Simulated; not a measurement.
# Nd2Ta2O8, PBE: a self-consistent calculation at fixed positions

Program: an electronic-structure code (development build), plane waves with its own PAW datasets. The cell is disordered. It was generated, and needn't be a real material.

## Input

Lengths are in Å, energies in eV and positions fractional. Keys for the starting density, mixing and convergence are left out.

```yaml
crystal:
  lattice:
    - [5.650399, 0.55934, -0.019436]
    - [-0.019832, 5.438207, -0.588883]
    - [0.153567, -1.055868, 5.618814]
  atoms:
    - { symbol: Nd, position: [0.357558, 0.299757, 0.490416] }
    - { symbol: Nd, position: [0.711005, 0.044167, 0.986188] }
    - { symbol: Ta, position: [0.123865, 0.413303, 0.020178] }
    - { symbol: Ta, position: [0.890923, 0.840222, 0.431745] }
    - { symbol: O, position: [0.150385, 0.865275, 0.864834] }
    - { symbol: O, position: [0.30862, 0.829539, 0.456997] }
    - { symbol: O, position: [0.642011, 0.512449, 0.257629] }
    - { symbol: O, position: [0.73203, 0.494147, 0.672793] }
    - { symbol: O, position: [0.918452, 0.257405, 0.39205] }
    - { symbol: O, position: [0.407761, 0.717033, 0.9975] }
    - { symbol: O, position: [0.00353, 0.60826, 0.713146] }
    - { symbol: O, position: [0.421488, 0.767344, 0.71402] }
kpoints:
  mp_grid: { grid: [3, 4, 4], shift: [0.0, 0.0, 0.5] }
magnetization:
  spin_polarized: false
scf:
  occupations: { method: fermi_dirac }
  lower_state_search: "off"
hamiltonian:
  pseudopotentials: { kind: paw }
  xc: pbe
basis:
  ecutwfc: 420
```

## Result

- Free energy: -39043.5483 eV per cell, -3253.6290 eV per atom (its zero depends on the PAW datasets)
- Energy extrapolated to zero smearing: -39042.9684 eV per cell
- Valence electrons: 102
- k-points at the start of the run: 24
- Spin: not polarised

Electrons near each atom are the smooth valence density's integral over a sphere (radii in Å: Nd 1.40, Ta 1.40, O 0.95). The spheres may overlap, only waves up to 11 Å⁻¹ are summed, and the values aren't ionic charges.

| Atom | Electrons |
|---|---|
| Nd 1 | 11.49 |
| Nd 2 | 11.53 |
| Ta 3 | 10.75 |
| Ta 4 | 10.77 |
| O 5 | 5.45 |
| O 6 | 5.47 |
| O 7 | 5.43 |
| O 8 | 5.41 |
| O 9 | 5.46 |
| O 10 | 5.42 |
| O 11 | 5.53 |
| O 12 | 5.45 |

Long-wave Fourier components of the smooth valence density, as its integral over the cell times exp(-iG·r), in electrons:

| h k l | d, Å | Re | Im |
|---|---|---|---|
| 1 0 0 | 5.649 | 3.90 | -1.44 |
| 0 0 1 | 5.471 | -4.91 | 3.74 |
| 0 1 0 | 5.209 | -6.08 | 8.04 |
| 0 1 -1 | 4.480 | 12.5 | 0.97 |
| 1 1 0 | 4.037 | 2.06 | 3.43 |
| 1 0 1 | 3.999 | 5.18 | -0.42 |
| 1 0 -1 | 3.865 | -5.87 | -0.05 |
| 1 -1 0 | 3.651 | -3.72 | 5.15 |
| 1 1 -1 | 3.615 | -1.59 | 2.98 |
| 1 -1 1 | 3.414 | -9.09 | 8.98 |
| 0 1 1 | 3.321 | -7.35 | 0.11 |
| 1 1 1 | 2.975 | 0.78 | 1.09 |
| 2 0 0 | 2.825 | -4.48 | 7.32 |
| 0 1 -2 | 2.778 | 12.1 | -19.3 |

This state isn't known to be the ground state.
